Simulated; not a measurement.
# Ga2Co2, PBE: a self-consistent calculation at fixed positions

Program: an electronic-structure code (development build), plane waves with its own PAW datasets. The cell is a known structure type with other elements put in, at an estimated volume, with no exact symmetry. It was generated, and needn't be a real material.

## Input

Lengths are in Å, energies in eV and positions fractional. Keys for the starting density, mixing and convergence are left out.

```yaml
crystal:
  lattice:
    - [5.744585, 0.016007, 0.022554]
    - [0.008004, 2.865198, 0.0165]
    - [0.011277, 0.0165, 2.876056]
  atoms:
    - { symbol: Ga, position: [0.291454, 0.463325, 0.426289] }
    - { symbol: Ga, position: [0.749326, 0.438353, 0.431631] }
    - { symbol: Co, position: [0.018187, 0.903539, 0.970684], spin: 2.2, spin_axis: [0.94138, 0.05817, 0.3323] }
    - { symbol: Co, position: [0.514989, 0.929885, 0.095408], spin: 2.2, spin_axis: [-0.37497, 0.73082, -0.57036] }
kpoints:
  mp_grid: { grid: [3, 6, 6], shift: [0.5, 0.5, 0.5] }
magnetization:
  noncollinear: true
  spin_orbit: false
scf:
  occupations: { method: fermi_dirac }
hamiltonian:
  pseudopotentials: { kind: paw }
  xc: pbe
basis:
  ecutwfc: 420
```

## Result

The moments were held by a constraint that the input above leaves out: spin_locking {"lock_directions": true}.

- Free energy: -17817.9454 eV per cell, -4454.4864 eV per atom (its zero depends on the PAW datasets)
- Energy extrapolated to zero smearing: -17817.9069 eV per cell
- Valence electrons: 60
- k-points at the start of the run: 54
- Spin: spinor wavefunctions, with every site's spin moment under 0.01 μB

Electrons near each atom are the smooth valence density's integral over a sphere (radii in Å: Ga 1.40, Co 1.39). The spheres may overlap, only waves up to 11 Å⁻¹ are summed, and the values aren't ionic charges.

| Atom | Electrons |
|---|---|
| Ga 1 | 12.79 |
| Ga 2 | 12.65 |
| Co 3 | 16.76 |
| Co 4 | 17.45 |

Long-wave Fourier components of the smooth valence density, as its integral over the cell times exp(-iG·r), in electrons:

| h k l | d, Å | Re | Im |
|---|---|---|---|
| 1 0 0 | 5.744 | -3.06 | 0.08 |
| 0 0 1 | 2.876 | 6.35 | -12.5 |
| 2 0 0 | 2.872 | 7.66 | -0.77 |
| 0 1 0 | 2.865 | 4.49 | 6.98 |
| 1 0 1 | 2.580 | 4.48 | 8.90 |
| 1 1 0 | 2.570 | 2.70 | 2.15 |
| 1 0 -1 | 2.564 | 3.00 | -10.4 |
| 1 -1 0 | 2.558 | -0.49 | -2.09 |
| 0 1 1 | 2.041 | 26.7 | 15.0 |
| 2 0 1 | 2.040 | 29.9 | -4.77 |
| 2 1 0 | 2.034 | 31.5 | 6.69 |
| 2 0 -1 | 2.024 | 27.9 | -8.65 |
| 2 -1 0 | 2.023 | 25.8 | -20.1 |
| 0 1 -1 | 2.018 | 27.4 | 10.3 |
